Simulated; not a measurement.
# Y2Se2Cl2, a composed functional: a self-consistent calculation at fixed positions

Program: an electronic-structure code (development build), plane waves with its own PAW datasets. The cell is a known structure type with other elements put in, at an estimated volume. It was generated, and needn't be a real material.

## Input

Lengths are in Å, energies in eV and positions fractional. Keys for the starting density, mixing and convergence are left out.

```yaml
crystal:
  lattice:
    - [4.19977, 0.0, 0.0]
    - [0.0, 4.19977, 0.0]
    - [0.0, 0.0, 7.098612]
  atoms:
    - { symbol: "Y", position: [0.0, 0.5, 0.18] }
    - { symbol: "Y", position: [0.5, 0.0, 0.82] }
    - { symbol: Se, position: [0.0, 0.0, 0.0] }
    - { symbol: Se, position: [0.5, 0.5, 0.0] }
    - { symbol: Cl, position: [0.0, 0.5, 0.64] }
    - { symbol: Cl, position: [0.5, 0.0, 0.36] }
kpoints:
  mp_grid: { grid: [4, 4, 3], shift: [0.0, 0.0, 0.0] }
magnetization:
  spin_polarized: false
scf:
  occupations: { method: fermi_dirac }
  lower_state_search: "off"
hamiltonian:
  pseudopotentials: { kind: paw }
  xc: { exchange: { b88: 0.86, pbe: 0.14 }, correlation: lyp }
basis:
  ecutwfc: 420
```

## Result

- Free energy: -20849.1751 eV per cell, -3474.8625 eV per atom (its zero depends on the PAW datasets)
- Energy extrapolated to zero smearing: -20849.1751 eV per cell
- Valence electrons: 68
- k-points at the start of the run: 12
- Spin: not polarised

Electrons near each atom are the smooth valence density's integral over a sphere (radii in Å: Y 1.40, Se 1.40, Cl 1.28). The spheres may overlap, only waves up to 11 Å⁻¹ are summed, and the values aren't ionic charges.

| Atom | Electrons |
|---|---|
| Y 1 | 9.36 |
| Y 2 | 9.36 |
| Se 3 | 15.84 |
| Se 4 | 15.84 |
| Cl 5 | 6.23 |
| Cl 6 | 6.23 |

Long-wave Fourier components of the smooth valence density, as its integral over the cell times exp(-iG·r), in electrons:

| h k l | d, Å | Re | Im |
|---|---|---|---|
| 0 0 1 | 7.099 | 29.7 | 0.00 |
| 0 1 1 | 3.615 | 0.00 | 4.66 |
| 0 1 -1 | 3.615 | 0.00 | -4.66 |
| 1 0 1 | 3.615 | 0.00 | -4.66 |
| 1 0 -1 | 3.615 | 0.00 | 4.66 |
| 0 0 2 | 3.549 | 14.9 | 0.00 |
| 1 1 0 | 2.970 | 4.53 | 0.00 |
| 1 -1 0 | 2.970 | 4.53 | 0.00 |
| 1 1 1 | 2.740 | 20.6 | 0.00 |
| 1 1 -1 | 2.740 | 20.6 | 0.00 |
| 1 -1 1 | 2.740 | 20.6 | 0.00 |
| 1 -1 -1 | 2.740 | 20.6 | 0.00 |
| 0 1 2 | 2.711 | 0.00 | 13.4 |
| 0 1 -2 | 2.711 | 0.00 | -13.4 |

This state isn't known to be the ground state.
